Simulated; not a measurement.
# Eu2Cr2, PBEsol: a self-consistent calculation at fixed positions

Program: an electronic-structure code (development build), plane waves with its own PAW datasets. The cell is a known structure type with other elements put in, at an estimated volume. It was generated, and needn't be a real material.

## Input

Lengths are in Å, energies in eV and positions fractional. Keys for the starting density, mixing and convergence are left out.

```yaml
crystal:
  lattice:
    - [7.840346, 0.0, 0.0]
    - [0.0, 3.920173, 0.0]
    - [0.0, 0.0, 3.920173]
  atoms:
    - { symbol: Eu, position: [0.0, 0.0, 0.0] }
    - { symbol: Cr, position: [0.25, 0.5, 0.5], spin: 2.5, spin_axis: [0.86321, -0.32296, 0.38803] }
    - { symbol: Eu, position: [0.5, 0.0, 0.0] }
    - { symbol: Cr, position: [0.75, 0.5, 0.5], spin: 2.5, spin_axis: [0.68681, -0.07738, 0.7227] }
kpoints:
  mp_grid: { grid: [3, 5, 5], shift: [0.5, 0.5, 0.5] }
magnetization:
  noncollinear: true
  spin_orbit: false
scf:
  occupations: { method: gaussian, width: 0.2436 }
hamiltonian:
  pseudopotentials: { kind: paw }
  xc: pbesol
basis:
  ecutwfc: 420
```

## Result

The moments were held by a constraint that the input above leaves out: spin_locking {"lock_directions": true}.

- Free energy: -24023.5938 eV per cell, -6005.8985 eV per atom (its zero depends on the PAW datasets)
- Energy extrapolated to zero smearing: -24023.4756 eV per cell
- Valence electrons: 62
- k-points at the start of the run: 12
- Spin: spinor wavefunctions
- Total spin moment of the cell: about (18.4, -4.7, 13.2) μB

Electrons near each atom are the smooth valence density's integral over a sphere (radii in Å: Eu 1.40, Cr 1.40). The spheres may overlap, only waves up to 11 Å⁻¹ are summed, and the values aren't ionic charges. The spin moments are the program's own, under a smooth weight round each atom that overlaps its neighbours', so an atom can show some of a neighbour's spin and they needn't add up to the total.

| Atom | Electrons | Spin moment (x, y, z), μB |
|---|---|---|
| Eu 1 | 14.77 | 5.12, -1.32, 3.67 |
| Cr 2 | 12.83 | 3.07, -1.15, 1.38 |
| Eu 3 | 14.77 | 5.12, -1.32, 3.67 |
| Cr 4 | 12.83 | 2.44, -0.27, 2.58 |

Long-wave Fourier components of the smooth valence density, as its integral over the cell times exp(-iG·r), in electrons:

| h k l | d, Å | Re | Im |
|---|---|---|---|
| 0 0 1 | 3.920 | 1.86 | 0.00 |
| 0 1 0 | 3.920 | 1.86 | 0.00 |
| 2 0 0 | 3.920 | 1.87 | 0.00 |
| 0 1 1 | 2.772 | 35.7 | 0.00 |
| 0 1 -1 | 2.772 | 35.7 | 0.00 |
| 2 0 1 | 2.772 | 35.8 | 0.00 |
| 2 0 -1 | 2.772 | 35.8 | 0.00 |
| 2 1 0 | 2.772 | 35.8 | 0.00 |
| 2 -1 0 | 2.772 | 35.8 | 0.00 |
| 2 1 1 | 2.263 | -0.56 | 0.00 |
| 2 1 -1 | 2.263 | -0.56 | 0.00 |
| 2 -1 1 | 2.263 | -0.56 | 0.00 |
| 2 -1 -1 | 2.263 | -0.56 | 0.00 |
| 0 0 2 | 1.960 | 24.8 | 0.00 |
